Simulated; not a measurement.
# Fe4B2O8, a composed functional: a self-consistent calculation at fixed positions

Program: an electronic-structure code (development build), plane waves with its own PAW datasets. The cell is a known structure type with other elements put in, at an estimated volume. It was generated, and needn't be a real material.

## Input

Lengths are in Å, energies in eV and positions fractional. Keys for the starting density, mixing and convergence are left out.

```yaml
crystal:
  lattice:
    - [0.0, 3.87892064, 3.87892064]
    - [3.87892064, 0.0, 3.87892064]
    - [3.87892064, 3.87892064, 0.0]
  atoms:
    - { symbol: Fe, position: [0.5, 0.5, 0.5] }
    - { symbol: Fe, position: [0.0, 0.5, 0.5] }
    - { symbol: Fe, position: [0.5, 0.5, 0.0] }
    - { symbol: Fe, position: [0.5, 0.0, 0.5] }
    - { symbol: B, position: [0.125, 0.125, 0.125] }
    - { symbol: B, position: [0.875, 0.875, 0.875] }
    - { symbol: O, position: [0.2435, 0.2435, 0.2435] }
    - { symbol: O, position: [0.2305, 0.7565, 0.7565] }
    - { symbol: O, position: [0.2435, 0.2435, 0.7695] }
    - { symbol: O, position: [0.7565, 0.2305, 0.7565] }
    - { symbol: O, position: [0.7695, 0.2435, 0.2435] }
    - { symbol: O, position: [0.7565, 0.7565, 0.7565] }
    - { symbol: O, position: [0.2435, 0.7695, 0.2435] }
    - { symbol: O, position: [0.7565, 0.7565, 0.2305] }
kpoints:
  mp_grid: { grid: [4, 4, 4], shift: [0.0, 0.0, 0.0] }
magnetization:
  spin_polarized: false
scf:
  occupations: { method: cold, width: 0.0177 }
  lower_state_search: "off"
hamiltonian:
  pseudopotentials: { kind: paw }
  xc: { exchange: slater, correlation: none }
basis:
  ecutwfc: 420
```

## Result

- Free energy: -22037.1659 eV per cell, -1574.0833 eV per atom (its zero depends on the PAW datasets)
- Energy extrapolated to zero smearing: -22037.1656 eV per cell
- Valence electrons: 118
- k-points at the start of the run: 8
- Spin: not polarised

Electrons near each atom are the smooth valence density's integral over a sphere (radii in Å: Fe 1.40, B 1.15, O 0.95). The spheres may overlap, only waves up to 11 Å⁻¹ are summed, and the values aren't ionic charges.

| Atom | Electrons |
|---|---|
| Fe 1 | 16.53 |
| Fe 2 | 16.53 |
| Fe 3 | 16.53 |
| Fe 4 | 16.53 |
| B 5 | 3.70 |
| B 6 | 3.70 |
| O 7 | 5.71 |
| O 8 | 5.71 |
| O 9 | 5.71 |
| O 10 | 5.71 |
| O 11 | 5.71 |
| O 12 | 5.71 |
| O 13 | 5.71 |
| O 14 | 5.71 |

Long-wave Fourier components of the smooth valence density, as its integral over the cell times exp(-iG·r), in electrons:

| h k l | d, Å | Re | Im |
|---|---|---|---|
| 0 0 1 | 4.479 | -21.7 | 0.00 |
| 0 1 0 | 4.479 | -21.7 | 0.00 |
| 1 0 0 | 4.479 | -21.7 | 0.00 |
| 1 1 1 | 4.479 | 21.7 | 0.00 |
| 0 1 -1 | 2.743 | 2.07 | 0.00 |
| 1 0 -1 | 2.743 | 2.07 | 0.00 |
| 1 1 2 | 2.743 | -2.07 | 0.00 |
| 1 2 1 | 2.743 | -2.07 | 0.00 |
| 1 -1 0 | 2.743 | 2.07 | 0.00 |
| 2 1 1 | 2.743 | -2.07 | 0.00 |
| 0 1 2 | 2.339 | -20.8 | 0.00 |
| 0 2 1 | 2.339 | -20.8 | 0.00 |
| 1 0 2 | 2.339 | -20.8 | 0.00 |
| 1 1 -1 | 2.339 | 20.8 | 0.00 |

This state isn't known to be the ground state.
